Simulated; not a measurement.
# Sr2O2FCo, a composed functional: a self-consistent calculation at fixed positions

Program: an electronic-structure code (development build), plane waves with its own PAW datasets. The cell is a crystal's, with a point defect. It was generated, and needn't be a real material.

## Input

Lengths are in Å, energies in eV and positions fractional. Keys for the starting density, mixing and convergence are left out.

```yaml
crystal:
  lattice:
    - [2.39923, 2.289064, 0.00572]
    - [2.626879, -2.51126, 0.022865]
    - [1.526466, -0.03287, -10.884322]
  atoms:
    - { symbol: Sr, position: [0.354332, 0.383594, 0.727322] }
    - { symbol: Sr, position: [0.649172, 0.590397, 0.2612] }
    - { symbol: O, position: [0.013888, 0.014425, 0.653375] }
    - { symbol: F, position: [0.003508, 0.021152, 0.355017] }
    - { symbol: Co, position: [0.959013, 0.936063, 0.502008], spin: 3.0 }
    - { symbol: O, position: [0.498985, 0.580151, 0.488011] }
kpoints:
  mp_grid: { grid: [3, 3, 1], shift: [0, 0, 0] }
magnetization:
  spin_polarized: true
scf:
  occupations: { method: fermi_dirac }
hamiltonian:
  pseudopotentials: { kind: paw }
  xc:
    exchange: hjs_pbesol
    correlation: pbesol
    exx: { coeff: 0.217, omega: 0.151 }
total_charge: -1
basis:
  ecutwfc: 420
```

## Result

The hybrid ran on the mesh above. Its free energy and density were then corrected to a 6×5×2 mesh, by adding the change that a PBEsol run showed between the two meshes.

- Free energy: -14034.9851 eV per cell, -2339.1642 eV per atom (its zero depends on the PAW datasets)
- Valence electrons: 57
- k-points at the start of the run: 5
- Spin: collinear
- Total spin moment of the cell: about 2.6 μB

Electrons near each atom are the smooth valence density's integral over a sphere (radii in Å: Sr 1.40, O 0.95, F 0.96, Co 1.39). The spheres may overlap, only waves up to 11 Å⁻¹ are summed, and the values aren't ionic charges. The spin moments are the program's own, from other spheres that don't overlap.

| Atom | Electrons | Spin moment, μB |
|---|---|---|
| Sr 1 | 8.30 | 0.00 |
| Sr 2 | 8.16 | -0.08 |
| O 3 | 5.84 | 0.06 |
| F 4 | 6.97 | 0.04 |
| Co 5 | 18.12 | 2.15 |
| O 6 | 5.65 | 0.22 |

Long-wave Fourier components of the smooth valence density, as its integral over the cell times exp(-iG·r), in electrons:

| h k l | d, Å | Re | Im |
|---|---|---|---|
| 0 0 1 | 10.893 | -31.9 | -0.87 |
| 0 0 2 | 5.446 | 2.88 | 0.27 |
| 0 0 3 | 3.631 | -4.49 | -1.42 |
| 0 1 0 | 3.615 | 10.0 | 5.73 |
| 0 1 1 | 3.530 | -6.91 | -6.05 |
| 0 1 -1 | 3.340 | -19.2 | -7.02 |
| 1 0 0 | 3.298 | 12.1 | 2.69 |
| 1 0 1 | 3.241 | -5.05 | -2.89 |
| 0 1 2 | 3.149 | 10.9 | 8.55 |
| 1 0 -1 | 3.078 | -20.7 | -2.48 |
| 1 0 2 | 2.945 | 7.98 | 3.61 |
| 0 1 -2 | 2.891 | 12.6 | 7.25 |
| 0 0 4 | 2.723 | 15.7 | 2.15 |
| 1 0 -2 | 2.712 | 10.9 | 2.63 |

This state isn't known to be the ground state.
